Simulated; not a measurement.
# PbCF6, PBE with spin-orbit coupling: a self-consistent calculation at fixed positions

Program: an electronic-structure code (development build), plane waves with its own PAW datasets. The cell is a known structure type with other elements put in, then strained and with its atoms displaced. It was generated, and needn't be a real material.

## Input

Lengths are in Å, energies in eV and positions fractional. Keys for the starting density, mixing and convergence are left out.

```yaml
crystal:
  lattice:
    - [2.593218, 4.532893, 0.165256]
    - [-2.541838, 4.503229, -0.080117]
    - [0.202658, -2.968008, 4.60161]
  atoms:
    - { symbol: Pb, position: [0.559156, 0.414921, 0.490503] }
    - { symbol: C, position: [0.019524, 0.954908, 0.946226] }
    - { symbol: F, position: [0.31369, 0.595245, 0.781858] }
    - { symbol: F, position: [0.890992, 0.243052, 0.763667] }
    - { symbol: F, position: [0.668889, 0.870231, 0.742129] }
    - { symbol: F, position: [0.729712, 0.375254, 0.176292] }
    - { symbol: F, position: [0.134243, 0.75868, 0.271353] }
    - { symbol: F, position: [0.356039, 0.112459, 0.241038] }
kpoints:
  mp_grid: { grid: [4, 4, 4], shift: [0.0, 0.5, 0.0] }
magnetization:
  noncollinear: true
  spin_orbit: true
scf:
  occupations: { method: fermi_dirac }
hamiltonian:
  pseudopotentials: { kind: paw_fr }
  xc: pbe
basis:
  ecutwfc: 420
```

## Result

- Free energy: -17035.4231 eV per cell, -2129.4279 eV per atom (its zero depends on the PAW datasets)
- Energy extrapolated to zero smearing: -17035.4230 eV per cell
- Valence electrons: 60
- k-points at the start of the run: 32
- Spin: spinor wavefunctions, with every site's spin moment under 0.01 μB

Electrons near each atom are the smooth valence density's integral over a sphere (radii in Å: Pb 1.40, C 1.06, F 0.96). The spheres may overlap, only waves up to 11 Å⁻¹ are summed, and the values aren't ionic charges.

| Atom | Electrons |
|---|---|
| Pb 1 | 12.39 |
| C 2 | 2.91 |
| F 3 | 6.69 |
| F 4 | 6.73 |
| F 5 | 6.61 |
| F 6 | 6.62 |
| F 7 | 6.59 |
| F 8 | 6.71 |

Long-wave Fourier components of the smooth valence density, as its integral over the cell times exp(-iG·r), in electrons:

| h k l | d, Å | Re | Im |
|---|---|---|---|
| 0 0 1 | 4.614 | -3.57 | 0.67 |
| 1 0 0 | 4.375 | -7.57 | 3.41 |
| 1 1 -1 | 4.272 | -3.12 | -3.55 |
| 0 1 0 | 4.135 | -5.61 | -4.43 |
| 0 1 -1 | 3.864 | 11.0 | 2.54 |
| 1 1 0 | 3.814 | 17.9 | 0.93 |
| 1 0 -1 | 3.608 | 16.2 | -2.46 |
| 1 0 1 | 2.867 | 0.97 | -0.20 |
| 1 1 -2 | 2.723 | 8.20 | -1.83 |
| 0 1 1 | 2.636 | 1.41 | 0.73 |
| 2 1 -1 | 2.607 | -9.08 | 1.68 |
| 1 2 -1 | 2.584 | -8.32 | 4.08 |
| 1 -1 0 | 2.559 | -3.43 | -4.42 |
| 0 1 -2 | 2.429 | -1.48 | -4.10 |

This state isn't known to be the ground state.
